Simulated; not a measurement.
# O7SrHfYb2H2, r2SCAN: a self-consistent calculation at fixed positions

Program: an electronic-structure code (development build), plane waves with its own PAW datasets. The cell is a stack of two films. It was generated, and needn't be a real material.

## Input

Lengths are in Å, energies in eV and positions fractional. Keys for the starting density, mixing and convergence are left out.

```yaml
crystal:
  lattice:
    - [5.932376, 0.017639, -0.041429]
    - [0.011611, 3.959702, -0.003969]
    - [-0.055774, -0.008117, 7.961073]
  atoms:
    - { symbol: O, position: [0.726464, 0.915127, 0.109208] }
    - { symbol: O, position: [0.233156, 0.921333, 0.098161] }
    - { symbol: O, position: [0.481751, 0.443714, 0.312877] }
    - { symbol: Sr, position: [0.006728, 0.404986, 0.292486] }
    - { symbol: Hf, position: [0.470288, 0.926978, 0.288321] }
    - { symbol: O, position: [0.27113, 0.15518, 0.874944] }
    - { symbol: O, position: [0.234165, 0.645259, 0.653896] }
    - { symbol: Yb, position: [0.015235, 0.156539, 0.674994] }
    - { symbol: Yb, position: [0.543423, 0.659997, 0.848454] }
    - { symbol: O, position: [0.74877, 0.130692, 0.887372] }
    - { symbol: O, position: [0.787952, 0.657435, 0.632612] }
    - { symbol: H, position: [0.477183, 0.147175, 0.504627] }
    - { symbol: H, position: [0.306441, 0.645879, 0.524254] }
kpoints:
  mp_grid: { grid: [3, 5, 3], shift: [0.0, 0.0, 0.5] }
magnetization:
  spin_polarized: false
scf:
  occupations: { method: cold, width: 0.277 }
  lower_state_search: standard
hamiltonian:
  pseudopotentials: { kind: paw }
  xc: r2scan
basis:
  ecutwfc: 500
```

## Result

- Free energy: -50915.7604 eV per cell, -3916.5970 eV per atom (its zero depends on the PAW datasets)
- Energy extrapolated to zero smearing: -50915.8733 eV per cell
- Valence electrons: 128
- k-points at the start of the run: 23
- Spin: not polarised

Electrons near each atom are the smooth valence density's integral over a sphere (radii in Å: O 0.95, Sr 1.40, Hf 1.40, Yb 1.40, H 0.66). The spheres may overlap, only waves up to 11 Å⁻¹ are summed, and the values aren't ionic charges.

| Atom | Electrons |
|---|---|
| O 1 | 5.54 |
| O 2 | 5.53 |
| O 3 | 5.81 |
| Sr 4 | 7.95 |
| Hf 5 | 24.51 |
| O 6 | 5.48 |
| O 7 | 5.73 |
| Yb 8 | 22.05 |
| Yb 9 | 21.89 |
| O 10 | 5.52 |
| O 11 | 5.58 |
| H 12 | 0.63 |
| H 13 | 0.77 |

Long-wave Fourier components of the smooth valence density, as its integral over the cell times exp(-iG·r), in electrons:

| h k l | d, Å | Re | Im |
|---|---|---|---|
| 0 0 1 | 7.960 | 1.35 | 11.2 |
| 1 0 0 | 5.932 | -20.1 | -2.52 |
| 1 0 -1 | 4.789 | -9.12 | -16.5 |
| 1 0 1 | 4.725 | -21.6 | 27.6 |
| 0 0 2 | 3.980 | -41.2 | 8.35 |
| 0 1 0 | 3.960 | 17.9 | 9.31 |
| 0 1 -1 | 3.548 | -2.83 | 20.8 |
| 0 1 1 | 3.542 | 10.1 | -4.27 |
| 1 0 -2 | 3.327 | 12.5 | 44.7 |
| 1 1 0 | 3.302 | -3.90 | -40.0 |
| 1 -1 0 | 3.284 | 5.16 | 30.4 |
| 1 0 2 | 3.284 | 5.70 | -36.9 |
| 1 1 -1 | 3.061 | -10.4 | -24.6 |
| 1 -1 -1 | 3.043 | 19.6 | -34.0 |

This state isn't known to be the ground state.
